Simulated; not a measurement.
# Ca2Ag2, r2SCAN0: a self-consistent calculation at fixed positions

Program: an electronic-structure code (development build), plane waves with its own PAW datasets. The cell matches entry 1509163 of the Crystallography Open Database, at 1.038 times its volume per atom.

## Input

Lengths are in Å, energies in eV and positions fractional. Keys for the starting density, mixing and convergence are left out.

```yaml
crystal:
  lattice:
    - [4.10917, 0.0, 0.0]
    - [2.054585, -5.800734, 0.0]
    - [0.0, 0.0, -4.712685]
  atoms:
    - { symbol: Ca, position: [0.1424, 0.7152, 0.75] }
    - { symbol: Ca, position: [0.8576, 0.2848, 0.25] }
    - { symbol: Ag, position: [0.426, 0.148, 0.75] }
    - { symbol: Ag, position: [0.574, 0.852, 0.25] }
kpoints:
  mp_grid: { grid: [3, 2, 3], shift: [0, 0, 0] }
magnetization:
  spin_polarized: false
scf:
  occupations: { method: fermi_dirac }
hamiltonian:
  pseudopotentials: { kind: paw }
  xc: r2scan0
basis:
  ecutwfc: 500
```

## Result

The hybrid ran on the mesh above. Its free energy and density were then corrected to a 5×3×4 mesh, by adding the change that an r2SCAN run showed between the two meshes.

- Free energy: -18850.7599 eV per cell, -4712.6900 eV per atom (its zero depends on the PAW datasets)
- Valence electrons: 58
- k-points at the start of the run: 8
- Spin: not polarised

Electrons near each atom are the smooth valence density's integral over a sphere (radii in Å: Ca 1.40, Ag 1.40). The spheres may overlap, only waves up to 11 Å⁻¹ are summed, and the values aren't ionic charges.

| Atom | Electrons |
|---|---|
| Ca 1 | 8.30 |
| Ca 2 | 8.30 |
| Ag 3 | 18.10 |
| Ag 4 | 18.10 |

Long-wave Fourier components of the smooth valence density, as its integral over the cell times exp(-iG·r), in electrons:

| h k l | d, Å | Re | Im |
|---|---|---|---|
| 0 1 0 | 5.801 | 16.7 | 0.00 |
| 1 0 0 | 3.873 | -18.1 | 0.00 |
| 1 1 0 | 3.873 | -18.1 | 0.00 |
| 0 1 1 | 3.658 | 10.5 | 0.00 |
| 0 1 -1 | 3.658 | -10.5 | 0.00 |
| 1 0 1 | 2.992 | 19.9 | 0.00 |
| 1 0 -1 | 2.992 | -19.9 | 0.00 |
| 1 1 1 | 2.992 | -19.9 | 0.00 |
| 1 1 -1 | 2.992 | 19.9 | 0.00 |
| 0 2 0 | 2.900 | -16.9 | 0.00 |
| 1 2 0 | 2.816 | -13.6 | 0.00 |
| 1 -1 0 | 2.816 | -13.6 | 0.00 |
| 0 2 1 | 2.470 | 24.4 | 0.00 |
| 0 2 -1 | 2.470 | -24.4 | 0.00 |

This state isn't known to be the ground state.
